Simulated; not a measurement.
# K, a composed functional: a self-consistent calculation at fixed positions

Program: an electronic-structure code (development build), plane waves with its own PAW datasets. The system is an isolated atom, molecule or cluster in a periodic box.

## Input

Lengths are in Å, energies in eV and positions fractional. Keys for the starting density, mixing and convergence are left out.

```yaml
crystal:
  lattice:
    - [9.105449, 0.0, 0.0]
    - [0.0, 10.439476, 0.0]
    - [0.0, 0.0, 11.822784]
  atoms:
    - { symbol: K, position: [0.162443, 0.008958, 0.826637] }
kpoints:
  mp_grid: { grid: [1, 1, 1], shift: [0.0, 0.0, 0.0] }
magnetization:
  spin_polarized: false
scf:
  occupations: { method: fermi_dirac }
  lower_state_search: "off"
hamiltonian:
  pseudopotentials: { kind: paw }
  xc: { exchange: rpw86, correlation: lyp }
basis:
  ecutwfc: 420
```

## Result

- Free energy: -1556.3812 eV per cell, -1556.3812 eV per atom (its zero depends on the PAW datasets)
- Energy extrapolated to zero smearing: -1556.3119 eV per cell
- Valence electrons: 9
- k-points at the start of the run: 1
- Spin: not polarised

Electrons near each atom are the smooth valence density's integral over a sphere (radii in Å: K 1.40). The spheres may overlap, only waves up to 11 Å⁻¹ are summed, and the values aren't ionic charges.

| Atom | Electrons |
|---|---|
| K 1 | 7.78 |

Long-wave Fourier components of the smooth valence density, as its integral over the cell times exp(-iG·r), in electrons:

| h k l | d, Å | Re | Im |
|---|---|---|---|
| 0 0 1 | 11.823 | 3.92 | 7.50 |
| 0 1 0 | 10.440 | 8.30 | -0.47 |
| 1 0 0 | 9.105 | 4.24 | -6.91 |
| 0 1 1 | 7.825 | 4.04 | 6.78 |
| 0 1 -1 | 7.825 | 3.26 | -7.19 |
| 1 0 1 | 7.214 | 7.71 | 0.53 |
| 1 0 -1 | 7.214 | -3.97 | -6.63 |
| 1 1 0 | 6.862 | 3.62 | -6.72 |
| 1 -1 0 | 6.862 | 4.35 | -6.27 |
| 1 1 1 | 5.935 | 7.31 | 0.09 |
| 1 1 -1 | 5.935 | -4.10 | -6.06 |
| 1 -1 1 | 5.935 | 7.26 | 0.91 |
| 1 -1 -1 | 5.935 | -3.40 | -6.48 |
| 0 0 2 | 5.911 | -4.19 | 6.02 |

This state isn't known to be the ground state.
